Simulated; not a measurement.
# CaNa2Ge2, a composed functional: a self-consistent calculation at fixed positions

Program: an electronic-structure code (development build), plane waves with its own PAW datasets. The cell is a known structure type with other elements put in, at an estimated volume. It was generated, and needn't be a real material.

## Input

Lengths are in Å, energies in eV and positions fractional. Keys for the starting density, mixing and convergence are left out.

```yaml
crystal:
  lattice:
    - [0.0, 4.545363, 0.0]
    - [4.545363, 0.0, 0.0]
    - [2.272681, 2.272681, -5.248201]
  atoms:
    - { symbol: Ca, position: [0.0, 0.0, 0.0] }
    - { symbol: Na, position: [0.75, 0.25, 0.5] }
    - { symbol: Na, position: [0.25, 0.75, 0.5] }
    - { symbol: Ge, position: [0.379, 0.379, 0.242] }
    - { symbol: Ge, position: [0.621, 0.621, 0.758] }
kpoints:
  mp_grid: { grid: [3, 3, 2], shift: [0, 0, 0] }
magnetization:
  spin_polarized: false
scf:
  occupations: { method: cold, width: 0.0467 }
hamiltonian:
  pseudopotentials: { kind: paw }
  xc: { preset: r2scan0, exx: 0.051 }
basis:
  ecutwfc: 500
```

## Result

The hybrid ran on the mesh above. Its free energy and density were then corrected to a 4×4×4 mesh, by adding the change that an r2SCAN run showed between the two meshes.

- Free energy: -13403.9215 eV per cell, -2680.7843 eV per atom (its zero depends on the PAW datasets)
- Valence electrons: 56
- k-points at the start of the run: 8
- Spin: not polarised

Electrons near each atom are the smooth valence density's integral over a sphere (radii in Å: Ca 1.40, Na 1.40, Ge 1.40). The spheres may overlap, only waves up to 11 Å⁻¹ are summed, and the values aren't ionic charges.

| Atom | Electrons |
|---|---|
| Ca 1 | 8.25 |
| Na 2 | 8.63 |
| Na 3 | 8.63 |
| Ge 4 | 12.96 |
| Ge 5 | 12.96 |

Long-wave Fourier components of the smooth valence density, as its integral over the cell times exp(-iG·r), in electrons:

| h k l | d, Å | Re | Im |
|---|---|---|---|
| 0 0 1 | 5.248 | -6.81 | 0.00 |
| 0 1 0 | 4.171 | -9.58 | 0.00 |
| 0 1 1 | 4.171 | -9.59 | 0.00 |
| 1 0 0 | 4.171 | -9.58 | 0.00 |
| 1 0 1 | 4.171 | -9.59 | 0.00 |
| 1 -1 0 | 3.214 | 12.3 | 0.00 |
| 1 1 1 | 3.214 | 12.2 | 0.00 |
| 0 1 2 | 2.772 | 17.3 | 0.00 |
| 0 1 -1 | 2.772 | 17.3 | 0.00 |
| 1 0 2 | 2.772 | 17.3 | 0.00 |
| 1 0 -1 | 2.772 | 17.3 | 0.00 |
| 1 1 2 | 2.741 | 18.8 | 0.00 |
| 1 -1 1 | 2.741 | 18.8 | 0.00 |
| 1 -1 -1 | 2.741 | 18.8 | 0.00 |

This state isn't known to be the ground state.
